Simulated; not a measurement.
# Bi2Cs2F6, PBE: a self-consistent calculation at fixed positions

Program: an electronic-structure code (development build), plane waves with its own PAW datasets. The cell is a known structure type with other elements put in, then strained and with its atoms displaced. It was generated, and needn't be a real material.

## Input

Lengths are in Å, energies in eV and positions fractional. Keys for the starting density, mixing and convergence are left out.

```yaml
crystal:
  lattice:
    - [-0.070084, 4.93347, 4.874248]
    - [4.966871, -0.07794, 4.882105]
    - [4.941664, 4.916119, -0.052733]
  atoms:
    - { symbol: Bi, position: [0.506075, 0.511655, 0.502106] }
    - { symbol: Cs, position: [0.260551, 0.250026, 0.242777] }
    - { symbol: Cs, position: [0.75367, 0.750912, 0.738981] }
    - { symbol: F, position: [0.778153, 0.22241, 0.230456] }
    - { symbol: F, position: [0.23147, 0.774117, 0.233885] }
    - { symbol: F, position: [0.22744, 0.772791, 0.770284] }
    - { symbol: F, position: [0.777131, 0.226429, 0.776943] }
    - { symbol: F, position: [0.22845, 0.230632, 0.783274] }
    - { symbol: F, position: [0.77361, 0.770775, 0.240642] }
    - { symbol: Bi, position: [0.999753, 0.999852, 0.003428] }
kpoints:
  mp_grid: { grid: [3, 3, 3], shift: [0.5, 0.5, 0.0] }
magnetization:
  spin_polarized: false
scf:
  occupations: { method: fermi_dirac }
  lower_state_search: "off"
hamiltonian:
  pseudopotentials: { kind: paw }
  xc: pbe
basis:
  ecutwfc: 420
```

## Result

- Free energy: -40989.3418 eV per cell, -4098.9342 eV per atom (its zero depends on the PAW datasets)
- Energy extrapolated to zero smearing: -40989.2341 eV per cell
- Valence electrons: 90
- k-points at the start of the run: 14
- Spin: not polarised

Electrons near each atom are the smooth valence density's integral over a sphere (radii in Å: Bi 1.40, Cs 1.40, F 0.96). The spheres may overlap, only waves up to 11 Å⁻¹ are summed, and the values aren't ionic charges.

| Atom | Electrons |
|---|---|
| Bi 1 | 12.56 |
| Cs 2 | 6.68 |
| Cs 3 | 6.68 |
| F 4 | 6.66 |
| F 5 | 6.65 |
| F 6 | 6.65 |
| F 7 | 6.66 |
| F 8 | 6.66 |
| F 9 | 6.67 |
| Bi 10 | 12.67 |

Long-wave Fourier components of the smooth valence density, as its integral over the cell times exp(-iG·r), in electrons:

| h k l | d, Å | Re | Im |
|---|---|---|---|
| 0 1 0 | 5.760 | 5.67 | 0.91 |
| 1 0 0 | 5.748 | 5.47 | 0.37 |
| 0 0 1 | 5.723 | 4.92 | -0.30 |
| 1 1 1 | 5.641 | 5.46 | 0.96 |
| 0 1 1 | 4.989 | 24.6 | -3.50 |
| 1 0 1 | 4.963 | 24.6 | -1.53 |
| 1 1 0 | 4.904 | 24.6 | -0.96 |
| 1 -1 0 | 3.553 | 15.5 | 0.60 |
| 1 0 -1 | 3.514 | 15.1 | -1.36 |
| 0 1 -1 | 3.510 | 15.0 | -1.78 |
| 1 1 2 | 3.485 | 14.4 | -1.79 |
| 1 2 1 | 3.481 | 14.6 | -1.71 |
| 2 1 1 | 3.467 | 14.7 | -0.08 |
| 1 -1 -1 | 3.022 | -1.30 | 0.04 |

This state isn't known to be the ground state.
